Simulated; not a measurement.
# Ir4Ce2Sn4, a composed functional: a self-consistent calculation at fixed positions

Program: an electronic-structure code (development build), plane waves with its own PAW datasets. The cell matches entry 1528056 of the Crystallography Open Database, at 1.005 times its volume per atom.

## Input

Lengths are in Å, energies in eV and positions fractional. Keys for the starting density, mixing and convergence are left out.

```yaml
crystal:
  lattice:
    - [4.506775, 0.0, 0.0]
    - [0.0, 4.506775, 0.0]
    - [0.0, 0.0, 10.061358]
  atoms:
    - { symbol: Ir, position: [0.0, 0.5, 0.6391] }
    - { symbol: Ir, position: [0.5, 0.0, 0.3609] }
    - { symbol: Ce, position: [0.0, 0.5, 0.2434] }
    - { symbol: Ce, position: [0.5, 0.0, 0.7566] }
    - { symbol: Sn, position: [0.0, 0.0, 0.5] }
    - { symbol: Sn, position: [0.5, 0.5, 0.5] }
    - { symbol: Ir, position: [0.0, 0.0, 0.0] }
    - { symbol: Ir, position: [0.5, 0.5, 0.0] }
    - { symbol: Sn, position: [0.0, 0.5, 0.894] }
    - { symbol: Sn, position: [0.5, 0.0, 0.106] }
kpoints:
  mp_grid: { grid: [4, 4, 2], shift: [0.5, 0.5, 0.5] }
magnetization:
  spin_polarized: false
scf:
  occupations: { method: fermi_dirac }
  lower_state_search: standard
hamiltonian:
  pseudopotentials: { kind: paw }
  xc: { exchange: r2scan, correlation: pbe }
basis:
  ecutwfc: 500
```

## Result

- Free energy: -85122.4133 eV per cell, -8512.2413 eV per atom (its zero depends on the PAW datasets)
- Energy extrapolated to zero smearing: -85122.1903 eV per cell
- Valence electrons: 148
- k-points at the start of the run: 3
- Spin: not polarised

Electrons near each atom are the smooth valence density's integral over a sphere (radii in Å: Ir 1.40, Ce 1.40, Sn 1.40). The spheres may overlap, only waves up to 11 Å⁻¹ are summed, and the values aren't ionic charges.

| Atom | Electrons |
|---|---|
| Ir 1 | 16.20 |
| Ir 2 | 16.20 |
| Ce 3 | 9.22 |
| Ce 4 | 9.22 |
| Sn 5 | 12.52 |
| Sn 6 | 12.52 |
| Ir 7 | 16.35 |
| Ir 8 | 16.35 |
| Sn 9 | 12.90 |
| Sn 10 | 12.90 |

Long-wave Fourier components of the smooth valence density, as its integral over the cell times exp(-iG·r), in electrons:

| h k l | d, Å | Re | Im |
|---|---|---|---|
| 0 0 1 | 10.061 | 6.82 | 0.00 |
| 0 0 2 | 5.031 | 34.3 | 0.00 |
| 0 1 1 | 4.113 | 0.00 | -18.5 |
| 0 1 -1 | 4.113 | 0.00 | 18.5 |
| 1 0 1 | 4.113 | 0.00 | 18.5 |
| 1 0 -1 | 4.113 | 0.00 | -18.5 |
| 0 1 2 | 3.357 | 0.00 | 5.42 |
| 0 1 -2 | 3.357 | 0.00 | -5.42 |
| 1 0 2 | 3.357 | 0.00 | -5.42 |
| 1 0 -2 | 3.357 | 0.00 | 5.42 |
| 0 0 3 | 3.354 | 14.9 | 0.00 |
| 1 1 0 | 3.187 | -9.74 | 0.00 |
| 1 -1 0 | 3.187 | -9.74 | 0.00 |
| 1 1 1 | 3.038 | 3.50 | 0.00 |

This state isn't known to be the ground state.
